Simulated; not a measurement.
# Pd3GdB, PBE with spin-orbit coupling: a self-consistent calculation at fixed positions

Program: an electronic-structure code (development build), plane waves with its own PAW datasets. The cell is a known structure type with other elements put in, then strained and with its atoms displaced. It was generated, and needn't be a real material.

## Input

Lengths are in Å, energies in eV and positions fractional. Keys for the starting density, mixing and convergence are left out.

```yaml
crystal:
  lattice:
    - [4.222585, 0.033826, 0.042338]
    - [0.033826, 4.360994, 0.028033]
    - [0.042338, 0.028033, 4.300321]
  atoms:
    - { symbol: Pd, position: [0.980837, 0.515693, 0.493939], spin: 1, spin_axis: [0.00984, 0.00652, 0.99993] }
    - { symbol: Pd, position: [0.486624, 0.982616, 0.490047], spin: 1, spin_axis: [0.00984, 0.00652, 0.99993] }
    - { symbol: Pd, position: [0.499564, 0.537302, 0.007083], spin: 1, spin_axis: [0.00984, 0.00652, 0.99993] }
    - { symbol: Gd, position: [0.941738, 0.001899, 0.99207], spin: 7, spin_axis: [0.00984, 0.00652, 0.99993] }
    - { symbol: B, position: [0.518215, 0.479234, 0.490657] }
kpoints:
  mp_grid: { grid: [4, 4, 4], shift: [0.5, 0.0, 0.0] }
magnetization:
  noncollinear: true
  spin_orbit: true
scf:
  occupations: { method: fermi_dirac, width: 0.0724 }
hamiltonian:
  pseudopotentials: { kind: paw_fr }
  xc: pbe
basis:
  ecutwfc: 420
```

## Result

- Free energy: -30425.7090 eV per cell, -6085.1418 eV per atom (its zero depends on the PAW datasets)
- Energy extrapolated to zero smearing: -30425.6837 eV per cell
- Valence electrons: 75
- k-points at the start of the run: 64
- Spin: spinor wavefunctions
- Total spin moment of the cell: about (-3.3, 6.1, 0.4) μB

Electrons near each atom are the smooth valence density's integral over a sphere (radii in Å: Pd 1.40, Gd 1.40, B 1.15). The spheres may overlap, only waves up to 11 Å⁻¹ are summed, and the values aren't ionic charges. The spin moments are the program's own, under a smooth weight round each atom that overlaps its neighbours', so an atom can show some of a neighbour's spin and they needn't add up to the total.

| Atom | Electrons | Spin moment (x, y, z), μB |
|---|---|---|
| Pd 1 | 17.55 | 0.00, 0.01, 0.00 |
| Pd 2 | 17.49 | -0.01, 0.01, 0.00 |
| Pd 3 | 17.51 | -0.01, 0.01, 0.00 |
| Gd 4 | 15.75 | -3.12, 5.77, 0.40 |
| B 5 | 3.17 | 0.00, 0.00, 0.00 |

Long-wave Fourier components of the smooth valence density, as its integral over the cell times exp(-iG·r), in electrons:

| h k l | d, Å | Re | Im |
|---|---|---|---|
| 0 1 0 | 4.360 | -2.76 | 5.95 |
| 0 0 1 | 4.299 | -3.15 | -1.56 |
| 1 0 0 | 4.222 | -4.06 | 5.47 |
| 0 1 1 | 3.081 | 0.68 | 1.23 |
| 1 1 0 | 3.057 | -0.66 | -1.56 |
| 1 0 1 | 3.042 | -0.77 | 4.52 |
| 0 1 -1 | 3.042 | 0.16 | -0.45 |
| 1 -1 0 | 3.010 | -0.74 | 3.98 |
| 1 0 -1 | 2.983 | -0.43 | 1.71 |
| 1 1 1 | 2.519 | 36.0 | 3.78 |
| 1 -1 1 | 2.472 | 35.5 | 8.43 |
| 1 1 -1 | 2.465 | 36.0 | 1.93 |
| 1 -1 -1 | 2.459 | 35.6 | 6.64 |
| 0 2 0 | 2.180 | 31.7 | -3.58 |

This state isn't known to be the ground state.
